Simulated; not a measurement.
# Ni4B4Sb2, LDA with spin-orbit coupling: a self-consistent calculation at fixed positions

Program: an electronic-structure code (development build), plane waves with its own PAW datasets. The cell is a known structure type with other elements put in, at an estimated volume. It was generated, and needn't be a real material.

## Input

Lengths are in Å, energies in eV and positions fractional. Keys for the starting density, mixing and convergence are left out.

```yaml
crystal:
  lattice:
    - [4.224157, 2.611032, 0.0]
    - [4.224157, -2.611032, 0.0]
    - [-0.053336, -2.611032, -5.548959]
  atoms:
    - { symbol: Ni, position: [0.522, 0.5345, 0.8001] }
    - { symbol: Ni, position: [0.1654, 0.2781, 0.6999] }
    - { symbol: Ni, position: [0.478, 0.4655, 0.1999] }
    - { symbol: Ni, position: [0.8346, 0.7219, 0.3001] }
    - { symbol: B, position: [0.475, 0.845, 0.978] }
    - { symbol: B, position: [0.677, 0.503, 0.522] }
    - { symbol: B, position: [0.525, 0.155, 0.022] }
    - { symbol: B, position: [0.323, 0.497, 0.478] }
    - { symbol: Sb, position: [0.8697, 0.8803, 0.75] }
    - { symbol: Sb, position: [0.1303, 0.1197, 0.25] }
kpoints:
  mp_grid: { grid: [5, 4, 3], shift: [0.0, 0.0, 0.5] }
magnetization:
  noncollinear: true
  spin_orbit: true
scf:
  occupations: { method: gaussian, width: 0.0587 }
hamiltonian:
  pseudopotentials: { kind: paw_fr }
  xc: lda
basis:
  ecutwfc: 420
```

## Result

- Free energy: -36368.3428 eV per cell, -3636.8343 eV per atom (its zero depends on the PAW datasets)
- Energy extrapolated to zero smearing: -36368.3391 eV per cell
- Valence electrons: 114
- k-points at the start of the run: 31
- Spin: spinor wavefunctions, with every site's spin moment under 0.01 μB

Electrons near each atom are the smooth valence density's integral over a sphere (radii in Å: Ni 1.38, B 1.15, Sb 1.40). The spheres may overlap, only waves up to 11 Å⁻¹ are summed, and the values aren't ionic charges.

| Atom | Electrons |
|---|---|
| Ni 1 | 18.22 |
| Ni 2 | 18.22 |
| Ni 3 | 18.22 |
| Ni 4 | 18.22 |
| B 5 | 3.05 |
| B 6 | 3.05 |
| B 7 | 3.05 |
| B 8 | 3.05 |
| Sb 9 | 13.00 |
| Sb 10 | 13.00 |

Long-wave Fourier components of the smooth valence density, as its integral over the cell times exp(-iG·r), in electrons:

| h k l | d, Å | Re | Im |
|---|---|---|---|
| 0 1 0 | 4.131 | -21.2 | 0.00 |
| 1 0 -1 | 4.131 | -21.2 | 0.00 |
| 0 1 1 | 4.117 | 5.56 | 0.00 |
| 1 0 0 | 4.117 | -5.57 | 0.00 |
| 1 1 -1 | 3.377 | 13.4 | 0.00 |
| 1 1 1 | 3.345 | 14.4 | 0.00 |
| 1 0 -2 | 2.850 | 10.3 | 0.00 |
| 0 1 -1 | 2.850 | -10.3 | 0.00 |
| 0 1 2 | 2.836 | -7.90 | 0.00 |
| 1 0 1 | 2.836 | -7.91 | 0.00 |
| 0 0 2 | 2.775 | -54.2 | 0.00 |
| 1 -1 -1 | 2.611 | 17.9 | 0.00 |
| 2 1 -1 | 2.423 | 34.4 | 0.00 |
| 1 2 0 | 2.423 | -34.4 | 0.00 |

This state isn't known to be the ground state.
